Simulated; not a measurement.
# Ge2Mn6Pt2Cu6, PBE +U: a self-consistent calculation at fixed positions

Program: an electronic-structure code (development build), plane waves with its own PAW datasets. The cell is a stack of two films. It was generated, and needn't be a real material.

## Input

Lengths are in Å, energies in eV and positions fractional. Keys for the starting density, mixing and convergence are left out.

```yaml
crystal:
  lattice:
    - [3.982891, -0.105696, -0.049517]
    - [0.105696, -3.633094, 0.056671]
    - [-0.204285, -0.233803, 15.262549]
  atoms:
    - { symbol: Ge, position: [0.759931, 0.882951, 0.192581] }
    - { symbol: Ge, position: [0.752748, 0.913549, 0.439359] }
    - { symbol: Mn, position: [0.250268, 0.419688, 0.190878], spin: -4.5 }
    - { symbol: Mn, position: [0.205292, 0.384638, 0.443118], spin: -4.5 }
    - { symbol: Mn, position: [0.241185, 0.873967, 0.056252], spin: -4.5 }
    - { symbol: Mn, position: [0.220039, 0.873472, 0.314988], spin: -4.5 }
    - { symbol: Mn, position: [0.744704, 0.383537, 0.059613], spin: -4.5 }
    - { symbol: Mn, position: [0.75579, 0.384222, 0.325127], spin: -4.5 }
    - { symbol: Pt, position: [0.631638, 0.485173, 0.691769] }
    - { symbol: Pt, position: [0.626394, 0.512638, 0.917434] }
    - { symbol: Cu, position: [0.074753, 0.971238, 0.693784], spin: 1.0 }
    - { symbol: Cu, position: [0.127172, 0.058724, 0.921869], spin: 1.0 }
    - { symbol: Cu, position: [0.073964, 0.499038, 0.581065], spin: 1.0 }
    - { symbol: Cu, position: [0.105626, 0.466335, 0.805755], spin: 1.0 }
    - { symbol: Cu, position: [0.606466, 0.936591, 0.569765], spin: 1.0 }
    - { symbol: Cu, position: [0.609241, 0.008302, 0.808457], spin: 1.0 }
kpoints:
  mp_grid: { grid: [5, 5, 2], shift: [0.5, 0.5, 0.5] }
magnetization:
  spin_polarized: true
scf:
  occupations: { method: gaussian, width: 0.0321 }
hamiltonian:
  pseudopotentials: { kind: paw }
  xc: pbe
  hubbard:
    projectors: all-electron-ortho-atomic
    sites:
      - { species: Cu, l: d, u_eff: 2.35 }
      - { species: Mn, l: d, u_eff: 6.91 }
basis:
  ecutwfc: 420
```

## Result

- Free energy: -96758.5470 eV per cell, -6047.4092 eV per atom (its zero depends on the PAW datasets)
- Energy extrapolated to zero smearing: -96758.5461 eV per cell
- Valence electrons: 268
- k-points at the start of the run: 25
- Spin: collinear

Electrons near each atom are the smooth valence density's integral over a sphere (radii in Å: Ge 1.40, Mn 1.40, Pt 1.40, Cu 1.40). The spheres may overlap, only waves up to 11 Å⁻¹ are summed, and the values aren't ionic charges. The spin moments are the program's own, from other spheres that don't overlap.

| Atom | Electrons | Spin moment, μB |
|---|---|---|
| Ge 1 | 13.35 | 0.05 |
| Ge 2 | 13.59 | 0.05 |
| Mn 3 | 14.37 | -4.25 |
| Mn 4 | 14.41 | -4.05 |
| Mn 5 | 14.31 | 4.07 |
| Mn 6 | 14.47 | 4.26 |
| Mn 7 | 14.53 | -4.04 |
| Mn 8 | 14.54 | -4.09 |
| Pt 9 | 17.18 | -0.01 |
| Pt 10 | 17.27 | -0.04 |
| Cu 11 | 18.82 | -0.01 |
| Cu 12 | 18.93 | 0.06 |
| Cu 13 | 18.81 | -0.06 |
| Cu 14 | 18.88 | -0.01 |
| Cu 15 | 18.94 | 0.00 |
| Cu 16 | 19.02 | -0.01 |

Long-wave Fourier components of the smooth valence density, as its integral over the cell times exp(-iG·r), in electrons:

| h k l | d, Å | Re | Im |
|---|---|---|---|
| 0 0 1 | 15.253 | -2.53 | 30.0 |
| 0 0 2 | 7.627 | -10.8 | 4.00 |
| 0 0 3 | 5.084 | -1.72 | 6.90 |
| 1 0 0 | 3.977 | 16.4 | 2.87 |
| 1 0 -1 | 3.874 | -2.22 | -9.73 |
| 1 0 1 | 3.823 | -7.64 | -2.87 |
| 0 0 4 | 3.813 | -11.4 | -7.49 |
| 0 1 0 | 3.628 | 1.57 | -0.44 |
| 1 0 -2 | 3.566 | -5.84 | 0.95 |
| 0 1 1 | 3.555 | 4.75 | -4.06 |
| 0 1 -1 | 3.504 | -2.53 | -12.6 |
| 1 0 2 | 3.488 | -0.50 | -1.03 |
| 0 1 2 | 3.317 | 15.5 | 3.73 |
| 0 1 -2 | 3.236 | -12.9 | -4.74 |

This state isn't known to be the ground state.
